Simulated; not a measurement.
# COBH4F, a composed functional: a self-consistent calculation at fixed positions

Program: an electronic-structure code (development build), plane waves with its own PAW datasets. The system is an isolated atom, molecule or cluster in a periodic box.

## Input

Lengths are in Å, energies in eV and positions fractional. Keys for the starting density, mixing and convergence are left out.

```yaml
crystal:
  lattice:
    - [13.948197, 0.0, 0.0]
    - [0.0, 14.804737, 0.0]
    - [0.0, 0.0, 13.680533]
  atoms:
    - { symbol: C, position: [0.46857726, 0.545634208, 0.501486772] }
    - { symbol: O, position: [0.553734065, 0.600310928, 0.501415276] }
    - { symbol: B, position: [0.500081508, 0.442888877, 0.490529666] }
    - { symbol: H, position: [0.423138282, 0.564183643, 0.441032169] }
    - { symbol: H, position: [0.432614857, 0.555610209, 0.568582882] }
    - { symbol: H, position: [0.576861718, 0.601342706, 0.567168799] }
    - { symbol: H, position: [0.463906122, 0.398657294, 0.431417118] }
    - { symbol: F, position: [0.569085745, 0.403709245, 0.554884892] }
kpoints:
  mp_grid: { grid: [1, 1, 1], shift: [0.0, 0.0, 0.0] }
magnetization:
  spin_polarized: false
scf:
  occupations: { method: gaussian, width: 0.1094 }
  lower_state_search: "off"
hamiltonian:
  pseudopotentials: { kind: paw }
  xc: { exchange: { rpbe: 0.33, b88: 0.67 }, correlation: lyp }
basis:
  ecutwfc: 420
```

## Result

- Free energy: -1852.9351 eV per cell, -231.6169 eV per atom (its zero depends on the PAW datasets)
- Energy extrapolated to zero smearing: -1852.9351 eV per cell
- Valence electrons: 24
- k-points at the start of the run: 1
- Spin: not polarised

Electrons near each atom are the smooth valence density's integral over a sphere (radii in Å: C 1.06, O 0.95, B 1.15, H 0.66, F 0.96). The spheres may overlap, only waves up to 11 Å⁻¹ are summed, and the values aren't ionic charges.

| Atom | Electrons |
|---|---|
| C 1 | 4.76 |
| O 2 | 5.95 |
| B 3 | 3.78 |
| H 4 | 0.90 |
| H 5 | 0.93 |
| H 6 | 1.09 |
| H 7 | 0.84 |
| F 8 | 6.74 |

Long-wave Fourier components of the smooth valence density, as its integral over the cell times exp(-iG·r), in electrons:

| h k l | d, Å | Re | Im |
|---|---|---|---|
| 0 1 0 | 14.805 | -20.3 | 0.33 |
| 1 0 0 | 13.948 | -22.1 | 3.60 |
| 0 0 1 | 13.681 | -22.8 | 2.24 |
| 1 1 0 | 10.152 | 19.3 | -3.06 |
| 1 -1 0 | 10.152 | 18.0 | -2.34 |
| 0 1 1 | 10.048 | 20.1 | -2.36 |
| 0 1 -1 | 10.048 | 18.4 | 1.29 |
| 1 0 1 | 9.767 | 19.8 | -5.41 |
| 1 0 -1 | 9.767 | 22.2 | -1.46 |
| 1 1 1 | 8.153 | -18.0 | 5.28 |
| 1 1 -1 | 8.153 | -18.6 | 0.96 |
| 1 -1 1 | 8.153 | -15.5 | 3.09 |
| 1 -1 -1 | 8.153 | -18.9 | 0.96 |
| 0 2 0 | 7.402 | 10.8 | -0.61 |

This state isn't known to be the ground state.
